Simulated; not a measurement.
# Au2La2Sb4, PBE: a self-consistent calculation at fixed positions

Program: an electronic-structure code (development build), plane waves with its own PAW datasets. The cell is a known structure type with other elements put in, then strained and with its atoms displaced. It was generated, and needn't be a real material.

## Input

Lengths are in Å, energies in eV and positions fractional. Keys for the starting density, mixing and convergence are left out.

```yaml
crystal:
  lattice:
    - [4.499408, -0.041496, 0.015189]
    - [-0.041496, 4.372684, -0.042986]
    - [0.037587, -0.106374, 11.007739]
  atoms:
    - { symbol: Au, position: [0.745661, 0.239465, 0.9944] }
    - { symbol: Au, position: [0.262461, 0.747566, 0.998209] }
    - { symbol: La, position: [0.26995, 0.213077, 0.766883] }
    - { symbol: La, position: [0.753646, 0.78338, 0.233935] }
    - { symbol: Sb, position: [0.252781, 0.256182, 0.319438] }
    - { symbol: Sb, position: [0.760371, 0.771314, 0.672218] }
    - { symbol: Sb, position: [0.734493, 0.255213, 0.494239] }
    - { symbol: Sb, position: [0.26863, 0.746232, 0.509036] }
kpoints:
  mp_grid: { grid: [4, 4, 2], shift: [0.0, 0.0, 0.5] }
magnetization:
  spin_polarized: false
scf:
  occupations: { method: fermi_dirac }
  lower_state_search: "off"
hamiltonian:
  pseudopotentials: { kind: paw }
  xc: pbe
basis:
  ecutwfc: 420
```

## Result

- Free energy: -64738.0182 eV per cell, -8092.2523 eV per atom (its zero depends on the PAW datasets)
- Energy extrapolated to zero smearing: -64737.9223 eV per cell
- Valence electrons: 120
- k-points at the start of the run: 16
- Spin: not polarised

Electrons near each atom are the smooth valence density's integral over a sphere (radii in Å: Au 1.40, La 1.40, Sb 1.40). The spheres may overlap, only waves up to 11 Å⁻¹ are summed, and the values aren't ionic charges.

| Atom | Electrons |
|---|---|
| Au 1 | 17.69 |
| Au 2 | 17.69 |
| La 3 | 8.20 |
| La 4 | 8.18 |
| Sb 5 | 13.26 |
| Sb 6 | 13.29 |
| Sb 7 | 13.20 |
| Sb 8 | 13.20 |

Long-wave Fourier components of the smooth valence density, as its integral over the cell times exp(-iG·r), in electrons:

| h k l | d, Å | Re | Im |
|---|---|---|---|
| 0 0 1 | 11.006 | -2.59 | 0.80 |
| 0 0 2 | 5.503 | 27.2 | 0.31 |
| 1 0 0 | 4.499 | -4.20 | 0.07 |
| 0 1 0 | 4.372 | 4.10 | -0.05 |
| 1 0 1 | 4.174 | -6.56 | -0.68 |
| 1 0 -1 | 4.155 | 7.56 | -0.38 |
| 0 1 -1 | 4.090 | 9.68 | -2.30 |
| 0 1 1 | 4.036 | -7.50 | 1.40 |
| 0 0 3 | 3.669 | 24.0 | 4.18 |
| 1 0 2 | 3.494 | 12.1 | 0.06 |
| 1 0 -2 | 3.472 | -18.5 | 1.65 |
| 0 1 -2 | 3.456 | -22.6 | 2.16 |
| 0 1 2 | 3.391 | 17.2 | -0.42 |
| 1 -1 0 | 3.165 | -16.0 | 1.84 |

This state isn't known to be the ground state.
